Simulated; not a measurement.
# Sb2Mn2, PBE: a self-consistent calculation at fixed positions

Program: an electronic-structure code (development build), plane waves with its own PAW datasets. The cell is a slab in vacuum. It was generated, and needn't be a real material.

## Input

Lengths are in Å, energies in eV and positions fractional. Keys for the starting density, mixing and convergence are left out.

```yaml
crystal:
  lattice:
    - [5.720768, 0.0, 0.0]
    - [-0.095061, 4.002693, 0.0]
    - [0.0, 0.0, 11.059178]
  atoms:
    - { symbol: Sb, position: [0.26669, 0.87043, 0.268888] }
    - { symbol: Sb, position: [0.7604, 0.396166, 0.167919] }
    - { symbol: Mn, position: [0.995765, 0.919516, 0.063567] }
    - { symbol: Mn, position: [0.52195, 0.893493, 0.059862] }
kpoints:
  mp_grid: { grid: [3, 5, 1], shift: [0.5, 0.0, 0.0] }
magnetization:
  spin_polarized: false
scf:
  occupations: { method: fermi_dirac }
  lower_state_search: "off"
hamiltonian:
  pseudopotentials: { kind: paw }
  xc: pbe
basis:
  ecutwfc: 420
```

## Result

- Free energy: -20760.0880 eV per cell, -5190.0220 eV per atom (its zero depends on the PAW datasets)
- Energy extrapolated to zero smearing: -20759.8682 eV per cell
- Valence electrons: 60
- k-points at the start of the run: 8
- Spin: not polarised

Electrons near each atom are the smooth valence density's integral over a sphere (radii in Å: Sb 1.40, Mn 1.40). The spheres may overlap, only waves up to 11 Å⁻¹ are summed, and the values aren't ionic charges.

| Atom | Electrons |
|---|---|
| Sb 1 | 12.92 |
| Sb 2 | 13.09 |
| Mn 3 | 14.15 |
| Mn 4 | 14.14 |

Long-wave Fourier components of the smooth valence density, as its integral over the cell times exp(-iG·r), in electrons:

| h k l | d, Å | Re | Im |
|---|---|---|---|
| 0 0 1 | 11.059 | 32.2 | -37.6 |
| 1 0 0 | 5.719 | -0.37 | 2.26 |
| 0 0 2 | 5.530 | 0.32 | -26.6 |
| 1 0 1 | 5.080 | -0.08 | 9.63 |
| 1 0 -1 | 5.080 | 1.16 | 9.14 |
| 0 1 0 | 4.003 | 18.6 | 14.5 |
| 1 0 2 | 3.975 | 13.5 | 4.99 |
| 1 0 -2 | 3.975 | -12.7 | 7.65 |
| 0 1 1 | 3.764 | 19.9 | 0.53 |
| 0 1 -1 | 3.764 | 5.97 | 15.2 |
| 0 0 3 | 3.686 | 2.14 | -11.7 |
| 1 -1 0 | 3.317 | -11.7 | -10.1 |
| 1 1 0 | 3.243 | 11.3 | -14.9 |
| 0 1 2 | 3.242 | 12.2 | -0.09 |

This state isn't known to be the ground state.
